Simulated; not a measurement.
# P2Cl2Ba4, r2SCAN: a self-consistent calculation at fixed positions

Program: an electronic-structure code (development build), plane waves with its own PAW datasets. The cell is strained, with displaced atoms. It was generated, and needn't be a real material.

## Input

Lengths are in Å, energies in eV and positions fractional. Keys for the starting density, mixing and convergence are left out.

```yaml
crystal:
  lattice:
    - [7.155746, 4.213366, -0.03635]
    - [-2.312542, 4.087434, 0.093499]
    - [-2.455023, 1.456693, 7.832842]
  atoms:
    - { symbol: P, position: [0.267134, 0.266834, 0.521193] }
    - { symbol: P, position: [0.802506, 0.746283, 0.535704] }
    - { symbol: Cl, position: [0.035271, 0.994643, 0.998315] }
    - { symbol: Cl, position: [0.496961, 0.446039, 0.986719] }
    - { symbol: Ba, position: [0.108322, 0.662421, 0.743453] }
    - { symbol: Ba, position: [0.637567, 0.132919, 0.715687] }
    - { symbol: Ba, position: [0.373693, 0.890758, 0.266252] }
    - { symbol: Ba, position: [0.866467, 0.348912, 0.318185] }
kpoints:
  mp_grid: { grid: [3, 4, 3], shift: [0.0, 0.0, 0.0] }
magnetization:
  spin_polarized: false
scf:
  occupations: { method: fermi_dirac }
  lower_state_search: "off"
hamiltonian:
  pseudopotentials: { kind: paw }
  xc: r2scan
basis:
  ecutwfc: 500
```

## Result

- Free energy: -27557.8214 eV per cell, -3444.7277 eV per atom (its zero depends on the PAW datasets)
- Energy extrapolated to zero smearing: -27557.8208 eV per cell
- Valence electrons: 64
- k-points at the start of the run: 19
- Spin: not polarised

Electrons near each atom are the smooth valence density's integral over a sphere (radii in Å: P 1.39, Cl 1.28, Ba 1.40). The spheres may overlap, only waves up to 11 Å⁻¹ are summed, and the values aren't ionic charges.

| Atom | Electrons |
|---|---|
| P 1 | 4.34 |
| P 2 | 4.58 |
| Cl 3 | 6.22 |
| Cl 4 | 6.21 |
| Ba 5 | 7.40 |
| Ba 6 | 7.35 |
| Ba 7 | 7.31 |
| Ba 8 | 7.37 |

Long-wave Fourier components of the smooth valence density, as its integral over the cell times exp(-iG·r), in electrons:

| h k l | d, Å | Re | Im |
|---|---|---|---|
| 1 0 0 | 8.161 | 1.67 | -0.55 |
| 0 0 1 | 7.775 | -2.81 | 2.92 |
| 1 0 -1 | 6.231 | -0.39 | -5.42 |
| 1 0 1 | 5.174 | -2.83 | -2.24 |
| 0 1 1 | 4.543 | -0.62 | -0.34 |
| 0 1 0 | 4.444 | 1.77 | -1.92 |
| 2 0 0 | 4.080 | 3.42 | 0.89 |
| 1 1 0 | 4.033 | 5.37 | 2.58 |
| 1 -1 -1 | 4.021 | 5.45 | -3.21 |
| 2 0 -1 | 3.922 | -4.22 | -6.06 |
| 1 1 1 | 3.919 | -5.45 | 0.72 |
| 0 0 2 | 3.888 | -2.84 | 1.20 |
| 1 0 -2 | 3.791 | 0.99 | -2.53 |
| 1 -1 0 | 3.785 | -4.66 | -5.14 |

This state isn't known to be the ground state.
